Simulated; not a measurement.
# Ni2In7Bi4, a composed functional: a self-consistent calculation at fixed positions

Program: an electronic-structure code (development build), plane waves with its own PAW datasets. The cell is a stack of two films. It was generated, and needn't be a real material.

## Input

Lengths are in Å, energies in eV and positions fractional. Keys for the starting density, mixing and convergence are left out.

```yaml
crystal:
  lattice:
    - [4.504057, 0.017388, 0.030159]
    - [-0.019139, -5.040623, -0.048118]
    - [0.095315, 0.138162, 14.58246]
  atoms:
    - { symbol: Ni, position: [0.987956, 0.726978, 0.216916], spin: 2.0 }
    - { symbol: Ni, position: [0.02301, 0.426446, 0.043416], spin: 2.0 }
    - { symbol: In, position: [0.993726, 0.221764, 0.205855] }
    - { symbol: In, position: [0.007179, 0.943192, 0.03663] }
    - { symbol: In, position: [0.488849, 0.57941, 0.134255] }
    - { symbol: In, position: [0.070443, 0.55539, 0.551882] }
    - { symbol: In, position: [0.158015, 0.524498, 0.894839] }
    - { symbol: In, position: [0.069429, 0.076599, 0.384534] }
    - { symbol: In, position: [0.122367, 0.064389, 0.731553] }
    - { symbol: Bi, position: [0.491816, 0.02479, 0.553899] }
    - { symbol: Bi, position: [0.467367, 0.056974, 0.903877] }
    - { symbol: Bi, position: [0.691134, 0.54539, 0.374962] }
    - { symbol: Bi, position: [0.720923, 0.542252, 0.735991] }
kpoints:
  mp_grid: { grid: [4, 4, 2], shift: [0.0, 0.5, 0.5] }
magnetization:
  spin_polarized: true
scf:
  occupations: { method: fermi_dirac }
hamiltonian:
  pseudopotentials: { kind: paw }
  xc:
    exchange: { pbe: { weight: 1.0, kappa: 0.726, mu: 0.176 } }
    correlation: pbe
basis:
  ecutwfc: 420
```

## Result

- Free energy: -99836.5738 eV per cell, -7679.7364 eV per atom (its zero depends on the PAW datasets)
- Energy extrapolated to zero smearing: -99836.4830 eV per cell
- Valence electrons: 187
- k-points at the start of the run: 16
- Spin: collinear, with every site's spin moment under 0.01 μB

Electrons near each atom are the smooth valence density's integral over a sphere (radii in Å: Ni 1.38, In 1.40, Bi 1.40). The spheres may overlap, only waves up to 11 Å⁻¹ are summed, and the values aren't ionic charges.

| Atom | Electrons |
|---|---|
| Ni 1 | 17.60 |
| Ni 2 | 17.85 |
| In 3 | 11.68 |
| In 4 | 11.64 |
| In 5 | 11.49 |
| In 6 | 11.38 |
| In 7 | 11.64 |
| In 8 | 11.44 |
| In 9 | 11.42 |
| Bi 10 | 12.80 |
| Bi 11 | 12.92 |
| Bi 12 | 12.82 |
| Bi 13 | 12.83 |

Long-wave Fourier components of the smooth valence density, as its integral over the cell times exp(-iG·r), in electrons:

| h k l | d, Å | Re | Im |
|---|---|---|---|
| 0 0 1 | 14.579 | 18.7 | -13.4 |
| 0 0 2 | 7.290 | 2.32 | -10.6 |
| 0 1 0 | 5.040 | -15.7 | 3.85 |
| 0 0 3 | 4.860 | -4.61 | -2.65 |
| 0 1 -1 | 4.791 | -19.7 | -11.3 |
| 0 1 1 | 4.736 | -1.05 | 7.58 |
| 1 0 0 | 4.504 | 44.1 | -7.24 |
| 1 0 1 | 4.319 | 25.2 | -35.8 |
| 1 0 -1 | 4.287 | 8.08 | 14.7 |
| 0 1 -2 | 4.183 | -5.46 | -17.4 |
| 0 1 2 | 4.109 | 9.75 | -0.18 |
| 1 0 2 | 3.854 | -6.37 | -26.8 |
| 1 0 -2 | 3.809 | -6.57 | -0.13 |
| 0 0 4 | 3.645 | 5.88 | 2.74 |

This state isn't known to be the ground state.
